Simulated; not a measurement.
# Br6K2Te, r2SCAN: a self-consistent calculation at fixed positions

Program: an electronic-structure code (development build), plane waves with its own PAW datasets. The cell is a crystal's, with a point defect. It was generated, and needn't be a real material.

## Input

Lengths are in Å, energies in eV and positions fractional. Keys for the starting density, mixing and convergence are left out.

```yaml
crystal:
  lattice:
    - [-0.050118, 5.424284, 5.484931]
    - [5.367689, -0.067293, 5.502106]
    - [5.349671, 5.423441, -0.049274]
  atoms:
    - { symbol: Br, position: [0.751587, 0.247508, 0.258398] }
    - { symbol: Br, position: [0.200152, 0.786897, 0.263695] }
    - { symbol: K, position: [0.268057, 0.717809, 0.744752] }
    - { symbol: Br, position: [0.746301, 0.253879, 0.749961] }
    - { symbol: Br, position: [0.283042, 0.26454, 0.728185] }
    - { symbol: Br, position: [0.756107, 0.731046, 0.256449] }
    - { symbol: Te, position: [0.983621, 0.041462, 0.017179] }
    - { symbol: K, position: [0.269873, 0.228218, 0.218784] }
    - { symbol: Br, position: [0.748654, 0.709007, 0.793308] }
kpoints:
  mp_grid: { grid: [3, 3, 3], shift: [0.5, 0.0, 0.5] }
magnetization:
  spin_polarized: false
scf:
  occupations: { method: fermi_dirac }
  lower_state_search: "off"
hamiltonian:
  pseudopotentials: { kind: paw }
  xc: r2scan
basis:
  ecutwfc: 500
```

## Result

- Free energy: -26843.6444 eV per cell, -2982.6272 eV per atom (its zero depends on the PAW datasets)
- Energy extrapolated to zero smearing: -26843.5782 eV per cell
- Valence electrons: 76
- k-points at the start of the run: 14
- Spin: not polarised

Electrons near each atom are the smooth valence density's integral over a sphere (radii in Å: Br 1.40, K 1.40, Te 1.40). The spheres may overlap, only waves up to 11 Å⁻¹ are summed, and the values aren't ionic charges.

| Atom | Electrons |
|---|---|
| Br 1 | 6.07 |
| Br 2 | 6.10 |
| K 3 | 7.79 |
| Br 4 | 6.03 |
| Br 5 | 6.00 |
| Br 6 | 5.99 |
| Te 7 | 13.91 |
| K 8 | 7.77 |
| Br 9 | 6.00 |

Long-wave Fourier components of the smooth valence density, as the integral over the cell of the density times exp(-iG·r), in electrons:

| h k l | d, Å | Re | Im |
|---|---|---|---|
| 0 1 0 | 6.335 | 11.3 | -3.56 |
| 1 0 0 | 6.309 | 12.5 | -1.04 |
| 0 0 1 | 6.306 | 14.6 | -1.13 |
| 1 1 1 | 6.232 | 9.17 | -0.57 |
| 1 1 0 | 5.518 | 12.7 | -1.33 |
| 1 0 1 | 5.457 | 12.9 | -2.22 |
| 0 1 1 | 5.383 | 9.04 | -9.50 |
| 0 1 -1 | 3.904 | 14.2 | 2.43 |
| 1 0 -1 | 3.865 | 10.3 | 5.34 |
| 1 -1 0 | 3.857 | 10.9 | -0.10 |
| 2 1 1 | 3.857 | 15.0 | -1.25 |
| 1 2 1 | 3.842 | 9.43 | -4.94 |
| 1 1 2 | 3.808 | 9.70 | -3.05 |
| 1 1 -1 | 3.329 | 8.78 | -5.50 |

This state isn't known to be the ground state.
